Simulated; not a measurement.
# Ir4B4Ta2, PBE: a self-consistent calculation at fixed positions

Program: an electronic-structure code (development build), plane waves with its own PAW datasets. The cell is a known structure type with other elements put in, at an estimated volume. It was generated, and needn't be a real material.

## Input

Lengths are in Å, energies in eV and positions fractional. Keys for the starting density, mixing and convergence are left out.

```yaml
crystal:
  lattice:
    - [0.0, 4.297986, 2.758245]
    - [0.0, -4.297986, 2.758245]
    - [4.878139, 0.0, -2.758245]
  atoms:
    - { symbol: Ir, position: [0.74566, 0.49566, 0.99132] }
    - { symbol: Ir, position: [0.00434, 0.75434, 0.50868] }
    - { symbol: Ir, position: [0.25434, 0.50434, 0.00868] }
    - { symbol: Ir, position: [0.99566, 0.24566, 0.49132] }
    - { symbol: B, position: [0.697, 0.803, 0.25] }
    - { symbol: B, position: [0.053, 0.447, 0.25] }
    - { symbol: B, position: [0.303, 0.197, 0.75] }
    - { symbol: B, position: [0.947, 0.553, 0.75] }
    - { symbol: Ta, position: [0.375, 0.125, 0.25] }
    - { symbol: Ta, position: [0.625, 0.875, 0.75] }
kpoints:
  mp_grid: { grid: [4, 4, 4], shift: [0.0, 0.0, 0.5] }
magnetization:
  spin_polarized: false
scf:
  occupations: { method: cold, width: 0.1864 }
  lower_state_search: "off"
hamiltonian:
  pseudopotentials: { kind: paw }
  xc: pbe
basis:
  ecutwfc: 420
```

## Result

- Free energy: -68226.3105 eV per cell, -6822.6310 eV per atom (its zero depends on the PAW datasets)
- Energy extrapolated to zero smearing: -68226.3189 eV per cell
- Valence electrons: 106
- k-points at the start of the run: 15
- Spin: not polarised

Electrons near each atom are the smooth valence density's integral over a sphere (radii in Å: Ir 1.40, B 1.15, Ta 1.40). The spheres may overlap, only waves up to 11 Å⁻¹ are summed, and the values aren't ionic charges.

| Atom | Electrons |
|---|---|
| Ir 1 | 17.27 |
| Ir 2 | 17.27 |
| Ir 3 | 17.27 |
| Ir 4 | 17.27 |
| B 5 | 4.10 |
| B 6 | 4.10 |
| B 7 | 4.10 |
| B 8 | 4.10 |
| Ta 9 | 11.02 |
| Ta 10 | 11.02 |

Long-wave Fourier components of the smooth valence density, as the integral over the cell of the density times exp(-iG·r), in electrons:

| h k l | d, Å | Re | Im |
|---|---|---|---|
| 0 1 0 | 4.192 | -14.7 | 0.00 |
| 0 1 -1 | 4.192 | -14.7 | 0.00 |
| 1 0 0 | 4.192 | 14.7 | 0.00 |
| 1 0 -1 | 4.192 | -14.7 | 0.00 |
| 1 -1 1 | 3.225 | -7.75 | 0.00 |
| 1 -1 -1 | 3.225 | 7.75 | 0.00 |
| 0 1 1 | 2.664 | -25.4 | 0.00 |
| 0 1 -2 | 2.664 | -25.4 | 0.00 |
| 1 0 1 | 2.664 | -25.4 | 0.00 |
| 1 0 -2 | 2.664 | 25.4 | 0.00 |
| 1 -2 0 | 2.461 | -5.81 | 0.00 |
| 1 -2 1 | 2.461 | 5.81 | 0.00 |
| 2 -1 0 | 2.461 | 5.81 | 0.00 |
| 2 -1 -1 | 2.461 | 5.81 | 0.00 |

This state isn't known to be the ground state.
